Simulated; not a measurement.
# KCrF6Cs2, PBE +U: a self-consistent calculation at fixed positions

Program: an electronic-structure code (development build), plane waves with its own PAW datasets. The cell is a slab in vacuum. It was generated, and needn't be a real material.

## Input

Lengths are in Å, energies in eV and positions fractional. Keys for the starting density, mixing and convergence are left out.

```yaml
crystal:
  lattice:
    - [6.322274, 0.0, 0.0]
    - [3.225875, -5.652954, 0.0]
    - [0.0, 0.0, 16.708474]
  atoms:
    - { symbol: K, position: [0.68868, 0.691464, 0.194847] }
    - { symbol: Cr, position: [0.026646, 0.018776, 0.036879], spin: 1.53 }
    - { symbol: F, position: [0.330143, 0.870848, 0.100733] }
    - { symbol: F, position: [0.869526, 0.312081, 0.103261] }
    - { symbol: F, position: [0.059439, 0.516281, 0.290898] }
    - { symbol: F, position: [0.480126, 0.090723, 0.283011] }
    - { symbol: F, position: [0.455505, 0.514837, 0.278476] }
    - { symbol: F, position: [0.874645, 0.892441, 0.10072] }
    - { symbol: Cs, position: [0.344536, 0.369741, 0.109966] }
    - { symbol: Cs, position: [0.000466, 0.034944, 0.272251] }
kpoints:
  mp_grid: { grid: [4, 3, 1], shift: [0.0, 0.5, 0.0] }
magnetization:
  spin_polarized: true
  magnetic_field: 3.21
scf:
  occupations: { method: cold, width: 0.0363 }
  lower_state_search: "off"
hamiltonian:
  pseudopotentials: { kind: paw }
  xc: pbe
  hubbard:
    projectors: all-electron-ortho-atomic
    sites: [{ species: Cr, l: d, u: 4.68, j: 0.91 }]
basis:
  ecutwfc: 420
```

## Result

- Free energy: -21108.7598 eV per cell, -2110.8760 eV per atom (its zero depends on the PAW datasets)
- Valence electrons: 83
- Spin: collinear
- Total spin moment of the cell: about 3.0 μB

Electrons near each atom are the smooth valence density's integral over a sphere (radii in Å: K 1.40, Cr 1.40, F 0.96, Cs 1.40). The spheres may overlap, only waves up to 11 Å⁻¹ are summed, and the values aren't ionic charges. The spin moments are the program's own, from other spheres that don't overlap.

| Atom | Electrons | Spin moment, μB |
|---|---|---|
| K 1 | 7.87 | 0.00 |
| Cr 2 | 13.29 | 2.87 |
| F 3 | 6.69 | 0.01 |
| F 4 | 6.69 | 0.01 |
| F 5 | 6.51 | -0.38 |
| F 6 | 6.54 | -0.29 |
| F 7 | 6.52 | -0.34 |
| F 8 | 6.70 | 0.00 |
| Cs 9 | 6.67 | 0.00 |
| Cs 10 | 6.68 | 0.00 |

Eigenvalues of the Hubbard occupation matrices (spin up; spin down):

- Cr 2 3d: 0.17 0.97 0.97 0.99 0.99; 0.04 0.05 0.05 0.07 0.13

Long-wave Fourier components of the smooth valence density, as its integral over the cell times exp(-iG·r), in electrons:

| h k l | d, Å | Re | Im |
|---|---|---|---|
| 0 0 1 | 16.709 | 33.8 | -58.6 |
| 0 0 2 | 8.354 | -13.5 | -27.5 |
| 0 1 0 | 5.653 | 10.6 | 0.02 |
| 0 0 3 | 5.569 | 7.72 | -6.83 |
| 1 1 0 | 5.545 | 10.8 | -2.22 |
| 1 0 0 | 5.491 | 10.8 | -1.73 |
| 0 1 1 | 5.355 | 15.2 | 0.21 |
| 0 1 -1 | 5.355 | 12.9 | 0.89 |
| 1 1 1 | 5.263 | 13.9 | -7.15 |
| 1 1 -1 | 5.263 | 12.8 | -5.62 |
| 1 0 1 | 5.217 | 12.5 | -0.07 |
| 1 0 -1 | 5.217 | 12.8 | 1.43 |
| 0 1 2 | 4.682 | 18.1 | -10.8 |
| 0 1 -2 | 4.682 | 11.5 | 5.82 |

This state isn't known to be the ground state.
